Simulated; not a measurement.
# Li4Zn4, PBE: a self-consistent calculation at fixed positions

Program: an electronic-structure code (development build), plane waves with its own PAW datasets. The cell is strained, with displaced atoms. It was generated, and needn't be a real material.

## Input

Lengths are in Å, energies in eV and positions fractional. Keys for the starting density, mixing and convergence are left out.

```yaml
crystal:
  lattice:
    - [-3.084556, 6.27358, 3.140001]
    - [3.120195, 0.005484, 3.164671]
    - [3.116896, 3.148569, 0.008783]
  atoms:
    - { symbol: Li, position: [0.98859, 0.983262, 0.037133] }
    - { symbol: Li, position: [0.530818, 0.450932, 0.990055] }
    - { symbol: Li, position: [0.101588, 0.375155, 0.261876] }
    - { symbol: Li, position: [0.659259, 0.869552, 0.256331] }
    - { symbol: Zn, position: [0.24333, 0.822274, 0.473373] }
    - { symbol: Zn, position: [0.76071, 0.175315, 0.516488] }
    - { symbol: Zn, position: [0.361579, 0.186232, 0.722194] }
    - { symbol: Zn, position: [0.805304, 0.546169, 0.852173] }
kpoints:
  mp_grid: { grid: [3, 5, 5], shift: [0.5, 0.0, 0.5] }
magnetization:
  spin_polarized: false
scf:
  occupations: { method: fermi_dirac }
  lower_state_search: "off"
hamiltonian:
  pseudopotentials: { kind: paw }
  xc: pbe
basis:
  ecutwfc: 420
```

## Result

- Free energy: -14095.3495 eV per cell, -1761.9187 eV per atom (its zero depends on the PAW datasets)
- Energy extrapolated to zero smearing: -14095.3146 eV per cell
- Valence electrons: 60
- k-points at the start of the run: 38
- Spin: not polarised

Electrons near each atom are the smooth valence density's integral over a sphere (radii in Å: Li 1.40, Zn 1.40). The spheres may overlap, only waves up to 11 Å⁻¹ are summed, and the values aren't ionic charges.

| Atom | Electrons |
|---|---|
| Li 1 | 2.71 |
| Li 2 | 3.15 |
| Li 3 | 2.75 |
| Li 4 | 2.86 |
| Zn 5 | 11.12 |
| Zn 6 | 11.33 |
| Zn 7 | 11.13 |
| Zn 8 | 11.37 |

Long-wave Fourier components of the smooth valence density, as its integral over the cell times exp(-iG·r), in electrons:

| h k l | d, Å | Re | Im |
|---|---|---|---|
| 1 0 0 | 7.209 | -1.44 | 3.36 |
| 0 1 0 | 3.804 | 3.10 | -6.34 |
| 1 0 1 | 3.790 | -0.17 | 2.49 |
| 0 1 1 | 3.770 | -5.50 | -1.68 |
| 1 1 1 | 3.632 | -11.9 | -14.2 |
| 1 -1 0 | 3.624 | -8.35 | -14.2 |
| 0 0 1 | 3.619 | -10.6 | 11.5 |
| 2 0 0 | 3.605 | -23.5 | 11.2 |
| 1 1 0 | 3.154 | 2.50 | -3.89 |
| 2 0 1 | 3.141 | 0.38 | -5.14 |
| 1 -1 -1 | 3.110 | 0.29 | -8.76 |
| 2 1 1 | 2.890 | 5.46 | 6.65 |
| 1 0 -1 | 2.868 | 3.34 | 10.1 |
| 2 -1 0 | 2.867 | -9.78 | 1.21 |

This state isn't known to be the ground state.
